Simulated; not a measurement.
# Bi2Se2Te, PBE: a self-consistent calculation at fixed positions

Program: an electronic-structure code (development build), plane waves with its own PAW datasets. The cell matches entry 9004849 of the Crystallography Open Database, at 1.035 times its volume per atom.

## Input

Lengths are in Å, energies in eV and positions fractional. Keys for the starting density, mixing and convergence are left out.

```yaml
crystal:
  lattice:
    - [4.23095, 0.0, 0.0]
    - [-2.115475, 3.664116, 0.0]
    - [-2.115475, 1.221372, 9.823664]
  atoms:
    - { symbol: Bi, position: [0.39806, 0.60194, 0.19418] }
    - { symbol: Bi, position: [0.60194, 0.39806, 0.80582] }
    - { symbol: Se, position: [0.2116, 0.7884, 0.6348] }
    - { symbol: Se, position: [0.7884, 0.2116, 0.3652] }
    - { symbol: Te, position: [0.0, 0.0, 0.0] }
kpoints:
  mp_grid: { grid: [5, 5, 2], shift: [0.5, 0.5, 0.5] }
magnetization:
  spin_polarized: false
scf:
  occupations: { method: fermi_dirac, width: 0.1498 }
  lower_state_search: "off"
hamiltonian:
  pseudopotentials: { kind: paw }
  xc: pbe
basis:
  ecutwfc: 420
```

## Result

- Free energy: -42712.3943 eV per cell, -8542.4789 eV per atom (its zero depends on the PAW datasets)
- Energy extrapolated to zero smearing: -42712.3865 eV per cell
- Valence electrons: 78
- k-points at the start of the run: 15
- Spin: not polarised

Electrons near each atom are the smooth valence density's integral over a sphere (radii in Å: Bi 1.40, Se 1.40, Te 1.40). The spheres may overlap, only waves up to 11 Å⁻¹ are summed, and the values aren't ionic charges.

| Atom | Electrons |
|---|---|
| Bi 1 | 12.67 |
| Bi 2 | 12.67 |
| Se 3 | 14.82 |
| Se 4 | 14.82 |
| Te 5 | 14.21 |

Long-wave Fourier components of the smooth valence density, as its integral over the cell times exp(-iG·r), in electrons:

| h k l | d, Å | Re | Im |
|---|---|---|---|
| 0 0 1 | 9.824 | 4.24 | 0.00 |
| 0 0 2 | 4.912 | -7.89 | 0.00 |
| 0 1 0 | 3.636 | 1.67 | 0.00 |
| 1 0 0 | 3.636 | 1.67 | 0.00 |
| 1 -1 -1 | 3.636 | 1.68 | 0.00 |
| 0 1 1 | 3.556 | -5.30 | 0.00 |
| 1 0 -1 | 3.556 | -5.30 | 0.00 |
| 1 -1 0 | 3.556 | -5.30 | 0.00 |
| 0 1 -1 | 3.281 | 8.88 | 0.00 |
| 1 0 1 | 3.281 | 8.88 | 0.00 |
| 1 -1 -2 | 3.281 | 8.89 | 0.00 |
| 0 0 3 | 3.275 | 14.2 | 0.00 |
| 0 1 2 | 3.112 | 46.7 | 0.00 |
| 1 0 -2 | 3.112 | 46.7 | 0.00 |

This state isn't known to be the ground state.
